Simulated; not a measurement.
# RhTe, a composed functional: a self-consistent calculation at fixed positions

Program: an electronic-structure code (development build), plane waves with its own PAW datasets. The cell is a known structure type with other elements put in, at an estimated volume. It was generated, and needn't be a real material.

## Input

Lengths are in Å, energies in eV and positions fractional. Keys for the starting density, mixing and convergence are left out.

```yaml
crystal:
  lattice:
    - [0.0, 2.896639, 2.896639]
    - [2.896639, 0.0, 2.896639]
    - [2.896639, 2.896639, 0.0]
  atoms:
    - { symbol: Rh, position: [0.0, 0.0, 0.0] }
    - { symbol: Te, position: [0.5, 0.5, 0.5] }
kpoints:
  mp_grid: { grid: [5, 5, 5], shift: [0.0, 0.0, 0.0] }
magnetization:
  spin_polarized: false
scf:
  occupations: { method: fermi_dirac, width: 0.015 }
  lower_state_search: "off"
hamiltonian:
  pseudopotentials: { kind: paw }
  xc: { exchange: r2scan, correlation: pbe }
basis:
  ecutwfc: 500
```

## Result

- Free energy: -13408.9430 eV per cell, -6704.4715 eV per atom (its zero depends on the PAW datasets)
- Energy extrapolated to zero smearing: -13408.9428 eV per cell
- Valence electrons: 33
- k-points at the start of the run: 10
- Spin: not polarised

Electrons near each atom are the smooth valence density's integral over a sphere (radii in Å: Rh 1.40, Te 1.40). The spheres may overlap, only waves up to 11 Å⁻¹ are summed, and the values aren't ionic charges.

| Atom | Electrons |
|---|---|
| Rh 1 | 15.97 |
| Te 2 | 14.02 |

Long-wave Fourier components of the smooth valence density, as its integral over the cell times exp(-iG·r), in electrons:

| h k l | d, Å | Re | Im |
|---|---|---|---|
| 0 0 1 | 3.345 | 1.45 | 0.00 |
| 0 1 0 | 3.345 | 1.45 | 0.00 |
| 1 0 0 | 3.345 | 1.45 | 0.00 |
| 1 1 1 | 3.345 | 1.45 | 0.00 |
| 0 1 1 | 2.897 | 19.4 | 0.00 |
| 1 0 1 | 2.897 | 19.4 | 0.00 |
| 1 1 0 | 2.897 | 19.4 | 0.00 |
| 1 2 1 | 2.048 | 13.1 | 0.00 |
| 2 1 1 | 2.048 | 13.1 | 0.00 |
| 0 1 -1 | 2.048 | 13.1 | 0.00 |
| 1 0 -1 | 2.048 | 13.1 | 0.00 |
| 1 1 2 | 2.048 | 13.1 | 0.00 |
| 1 -1 0 | 2.048 | 13.1 | 0.00 |
| 0 1 2 | 1.747 | 0.38 | 0.00 |

This state isn't known to be the ground state.
